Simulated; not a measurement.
# B2Yb2Rh6, PBE: a self-consistent calculation at fixed positions

Program: an electronic-structure code (development build), plane waves with its own PAW datasets. The cell is a slab in vacuum. It was generated, and needn't be a real material.

## Input

Lengths are in Å, energies in eV and positions fractional. Keys for the starting density, mixing and convergence are left out.

```yaml
crystal:
  lattice:
    - [4.191628, 0.0, 0.0]
    - [-0.008616, 4.207918, 0.0]
    - [0.0, 0.0, 18.05582]
  atoms:
    - { symbol: B, position: [0.482345, 0.4453, 0.180966] }
    - { symbol: B, position: [0.491305, 0.50667, 0.408591] }
    - { symbol: Yb, position: [0.011061, 0.031072, 0.06186] }
    - { symbol: Yb, position: [0.029465, 0.013955, 0.292501] }
    - { symbol: Rh, position: [0.970821, 0.498399, 0.175631] }
    - { symbol: Rh, position: [0.005944, 0.52443, 0.414322] }
    - { symbol: Rh, position: [0.510789, 0.004403, 0.155337] }
    - { symbol: Rh, position: [0.542793, 0.994787, 0.407123] }
    - { symbol: Rh, position: [0.500213, 0.49358, 0.066404] }
    - { symbol: Rh, position: [0.536111, 0.48574, 0.298258] }
kpoints:
  mp_grid: { grid: [4, 4, 1], shift: [0.0, 0.5, 0.0] }
magnetization:
  spin_polarized: false
scf:
  occupations: { method: fermi_dirac }
  lower_state_search: "off"
hamiltonian:
  pseudopotentials: { kind: paw }
  xc: pbe
basis:
  ecutwfc: 420
```

## Result

- Free energy: -66320.1404 eV per cell, -6632.0140 eV per atom (its zero depends on the PAW datasets)
- Energy extrapolated to zero smearing: -66319.8000 eV per cell
- Valence electrons: 156
- k-points at the start of the run: 8
- Spin: not polarised

Electrons near each atom are the smooth valence density's integral over a sphere (radii in Å: B 1.15, Yb 1.40, Rh 1.40). The spheres may overlap, only waves up to 11 Å⁻¹ are summed, and the values aren't ionic charges.

| Atom | Electrons |
|---|---|
| B 1 | 3.44 |
| B 2 | 3.26 |
| Yb 3 | 22.19 |
| Yb 4 | 22.08 |
| Rh 5 | 16.44 |
| Rh 6 | 16.26 |
| Rh 7 | 16.58 |
| Rh 8 | 16.28 |
| Rh 9 | 16.37 |
| Rh 10 | 16.44 |

Long-wave Fourier components of the smooth valence density, as the integral over the cell of the density times exp(-iG·r), in electrons:

| h k l | d, Å | Re | Im |
|---|---|---|---|
| 0 0 1 | 18.056 | 13.3 | -106 |
| 0 0 2 | 9.028 | -8.06 | -5.74 |
| 0 0 3 | 6.019 | 12.1 | -42.1 |
| 0 0 4 | 4.514 | -19.6 | -16.3 |
| 0 1 0 | 4.208 | 7.86 | -5.85 |
| 1 0 0 | 4.192 | 8.22 | 4.13 |
| 0 1 1 | 4.098 | 2.53 | -10.5 |
| 0 1 -1 | 4.098 | 10.7 | -1.15 |
| 1 0 1 | 4.083 | 6.24 | -7.51 |
| 1 0 -1 | 4.083 | -0.20 | 3.41 |
| 0 1 2 | 3.814 | -3.44 | -1.36 |
| 0 1 -2 | 3.814 | 5.66 | 3.64 |
| 1 0 2 | 3.802 | -2.86 | -0.84 |
| 1 0 -2 | 3.802 | -1.17 | -0.83 |

This state isn't known to be the ground state.
